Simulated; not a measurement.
# Y2As2, r2SCAN0: a self-consistent calculation at fixed positions

Program: an electronic-structure code (development build), plane waves with its own PAW datasets. The cell is strained, with displaced atoms. It was generated, and needn't be a real material.

## Input

Lengths are in Å, energies in eV and positions fractional. Keys for the starting density, mixing and convergence are left out.

```yaml
crystal:
  lattice:
    - [-2.866482, 5.759944, 2.863231]
    - [2.84111, 0.004512, 2.828835]
    - [2.814735, 2.838655, 0.030886]
  atoms:
    - { symbol: "Y", position: [0.250495, 0.715679, 0.438029] }
    - { symbol: "Y", position: [0.715679, 0.225175, 0.513256] }
    - { symbol: As, position: [0.942248, 0.001509, 0.007193] }
    - { symbol: As, position: [0.519942, 0.50991, 0.922688] }
kpoints:
  mp_grid: { grid: [2, 3, 3], shift: [0, 0, 0] }
magnetization:
  spin_polarized: false
scf:
  occupations: { method: gaussian, width: 0.0364 }
hamiltonian:
  pseudopotentials: { kind: paw }
  xc: r2scan0
basis:
  ecutwfc: 500
```

## Result

The hybrid ran on the mesh above. Its free energy and density were then corrected to a 3×5×6 mesh, by adding the change that an r2SCAN run showed between the two meshes.

- Free energy: -17452.2286 eV per cell, -4363.0572 eV per atom (its zero depends on the PAW datasets)
- Valence electrons: 52
- k-points at the start of the run: 10
- Spin: not polarised

Electrons near each atom are the smooth valence density's integral over a sphere (radii in Å: Y 1.40, As 1.40). The spheres may overlap, only waves up to 11 Å⁻¹ are summed, and the values aren't ionic charges.

| Atom | Electrons |
|---|---|
| Y 1 | 8.73 |
| Y 2 | 9.11 |
| As 3 | 14.36 |
| As 4 | 14.56 |

Long-wave Fourier components of the smooth valence density, as the integral over the cell of the density times exp(-iG·r), in electrons:

| h k l | d, Å | Re | Im |
|---|---|---|---|
| 1 0 0 | 6.610 | -2.70 | 6.48 |
| 0 1 1 | 3.416 | 3.90 | -4.01 |
| 1 0 1 | 3.410 | -1.33 | -0.92 |
| 0 1 0 | 3.401 | -0.34 | 0.43 |
| 2 0 0 | 3.305 | 7.62 | 2.14 |
| 1 1 1 | 3.286 | 10.3 | 1.55 |
| 1 -1 0 | 3.279 | 9.46 | 4.17 |
| 0 0 1 | 3.238 | 9.24 | 2.86 |
| 2 0 1 | 2.858 | 26.5 | 12.0 |
| 1 -1 -1 | 2.834 | 26.0 | -3.19 |
| 1 1 0 | 2.822 | 28.0 | 4.28 |
| 2 1 1 | 2.623 | -2.21 | 3.83 |
| 2 -1 0 | 2.623 | -0.04 | 7.88 |
| 1 0 -1 | 2.578 | 3.81 | 8.60 |

This state isn't known to be the ground state.
